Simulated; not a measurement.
# GdRb2Sb2, PBE: a self-consistent calculation at fixed positions

Program: an electronic-structure code (development build), plane waves with its own PAW datasets. The cell is a known structure type with other elements put in, at an estimated volume. It was generated, and needn't be a real material.

## Input

Lengths are in Å, energies in eV and positions fractional. Keys for the starting density, mixing and convergence are left out.

```yaml
crystal:
  lattice:
    - [2.545853, 4.409543, 0.0]
    - [-2.545853, 4.409543, 0.0]
    - [0.0, 0.0, 8.457703]
  atoms:
    - { symbol: Gd, position: [0.0, 0.0, 0.0] }
    - { symbol: Rb, position: [0.3333, 0.3334, 0.6308] }
    - { symbol: Rb, position: [0.6667, 0.6666, 0.3692] }
    - { symbol: Sb, position: [0.3333, 0.3334, 0.2508] }
    - { symbol: Sb, position: [0.6667, 0.6666, 0.7492] }
kpoints:
  mp_grid: { grid: [4, 4, 2], shift: [0.0, 0.0, 0.0] }
magnetization:
  spin_polarized: false
scf:
  occupations: { method: fermi_dirac, width: 0.0405 }
  lower_state_search: "off"
hamiltonian:
  pseudopotentials: { kind: paw }
  xc: pbe
basis:
  ecutwfc: 420
```

## Result

- Free energy: -28828.1067 eV per cell, -5765.6213 eV per atom (its zero depends on the PAW datasets)
- Energy extrapolated to zero smearing: -28828.0336 eV per cell
- Valence electrons: 66
- k-points at the start of the run: 14
- Spin: not polarised

Electrons near each atom are the smooth valence density's integral over a sphere (radii in Å: Gd 1.40, Rb 1.40, Sb 1.40). The spheres may overlap, only waves up to 11 Å⁻¹ are summed, and the values aren't ionic charges.

| Atom | Electrons |
|---|---|
| Gd 1 | 15.63 |
| Rb 2 | 7.58 |
| Rb 3 | 7.58 |
| Sb 4 | 13.16 |
| Sb 5 | 13.16 |

Long-wave Fourier components of the smooth valence density, as its integral over the cell times exp(-iG·r), in electrons:

| h k l | d, Å | Re | Im |
|---|---|---|---|
| 0 0 1 | 8.458 | 5.52 | 0.00 |
| 0 1 0 | 4.410 | -4.15 | 0.00 |
| 1 0 0 | 4.410 | -4.13 | 0.00 |
| 1 1 0 | 4.410 | -4.13 | 0.00 |
| 0 0 2 | 4.229 | -10.4 | 0.00 |
| 0 1 1 | 3.910 | 4.61 | 0.00 |
| 0 1 -1 | 3.910 | 28.2 | 0.00 |
| 1 0 1 | 3.910 | 4.60 | 0.00 |
| 1 0 -1 | 3.910 | 28.2 | 0.00 |
| 1 1 1 | 3.910 | 28.2 | 0.00 |
| 1 1 -1 | 3.910 | 4.60 | 0.00 |
| 0 1 2 | 3.052 | 12.7 | 0.00 |
| 0 1 -2 | 3.052 | 27.1 | 0.00 |
| 1 0 2 | 3.052 | 12.7 | 0.00 |

A later search on this cell and these settings reached a state 8.3 meV per atom lower, so the state above isn't the ground state.
